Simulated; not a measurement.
# Rh4Se8, r2SCAN +U: a self-consistent calculation at fixed positions

Program: an electronic-structure code (development build), plane waves with its own PAW datasets. The cell is a known structure type with other elements put in, at an estimated volume. It was generated, and needn't be a real material.

## Input

Lengths are in Å, energies in eV and positions fractional. Keys for the starting density, mixing and convergence are left out.

```yaml
crystal:
  lattice:
    - [5.991392, 0.0, 0.0]
    - [0.0, 5.991392, 0.0]
    - [0.0, 0.0, 5.991392]
  atoms:
    - { symbol: Rh, position: [0.0, 0.0, 0.0] }
    - { symbol: Rh, position: [0.5, 0.0, 0.5] }
    - { symbol: Rh, position: [0.5, 0.5, 0.0] }
    - { symbol: Rh, position: [0.0, 0.5, 0.5] }
    - { symbol: Se, position: [0.38065, 0.38065, 0.38065] }
    - { symbol: Se, position: [0.11935, 0.61935, 0.88065] }
    - { symbol: Se, position: [0.88065, 0.11935, 0.61935] }
    - { symbol: Se, position: [0.61935, 0.88065, 0.11935] }
    - { symbol: Se, position: [0.61935, 0.61935, 0.61935] }
    - { symbol: Se, position: [0.88065, 0.38065, 0.11935] }
    - { symbol: Se, position: [0.11935, 0.88065, 0.38065] }
    - { symbol: Se, position: [0.38065, 0.11935, 0.88065] }
kpoints:
  mp_grid: { grid: [3, 3, 3], shift: [0.0, 0.0, 0.0] }
magnetization:
  spin_polarized: false
scf:
  occupations: { method: fermi_dirac }
  lower_state_search: "off"
hamiltonian:
  pseudopotentials: { kind: paw }
  xc: r2scan
  hubbard:
    projectors: all-electron-ortho-atomic
    sites: [{ species: Rh, l: d, u_eff: 0.55 }]
basis:
  ecutwfc: 500
```

## Result

- Free energy: -69490.2401 eV per cell, -5790.8533 eV per atom (its zero depends on the PAW datasets)
- Energy extrapolated to zero smearing: -69490.1287 eV per cell
- Valence electrons: 196
- k-points at the start of the run: 4
- Spin: not polarised

Electrons near each atom are the smooth valence density's integral over a sphere (radii in Å: Rh 1.40, Se 1.40). The spheres may overlap, only waves up to 11 Å⁻¹ are summed, and the values aren't ionic charges.

| Atom | Electrons |
|---|---|
| Rh 1 | 16.52 |
| Rh 2 | 16.52 |
| Rh 3 | 16.52 |
| Rh 4 | 16.52 |
| Se 5 | 15.21 |
| Se 6 | 15.21 |
| Se 7 | 15.21 |
| Se 8 | 15.21 |
| Se 9 | 15.21 |
| Se 10 | 15.21 |
| Se 11 | 15.21 |
| Se 12 | 15.21 |

Eigenvalues of the Hubbard occupation matrices (for one spin):

- Rh 1 4d: 0.66 0.66 0.93 0.93 0.95
- Rh 2 4d: 0.66 0.66 0.93 0.93 0.95
- Rh 3 4d: 0.66 0.66 0.93 0.93 0.95
- Rh 4 4d: 0.66 0.66 0.93 0.93 0.95

Long-wave Fourier components of the smooth valence density, as its integral over the cell times exp(-iG·r), in electrons:

| h k l | d, Å | Re | Im |
|---|---|---|---|
| 1 1 1 | 3.459 | 10.9 | 0.00 |
| 1 1 -1 | 3.459 | 10.9 | 0.00 |
| 1 -1 1 | 3.459 | 10.9 | 0.00 |
| 1 -1 -1 | 3.459 | 10.9 | 0.00 |
| 0 0 2 | 2.996 | 49.0 | 0.00 |
| 0 2 0 | 2.996 | 49.0 | 0.00 |
| 2 0 0 | 2.996 | 49.0 | 0.00 |
| 0 2 1 | 2.679 | 54.5 | 0.00 |
| 0 2 -1 | 2.679 | -54.5 | 0.00 |
| 1 0 2 | 2.679 | 54.5 | 0.00 |
| 1 0 -2 | 2.679 | -54.5 | 0.00 |
| 2 1 0 | 2.679 | 54.5 | 0.00 |
| 2 -1 0 | 2.679 | -54.5 | 0.00 |
| 1 1 2 | 2.446 | -37.2 | 0.00 |

This state isn't known to be the ground state.
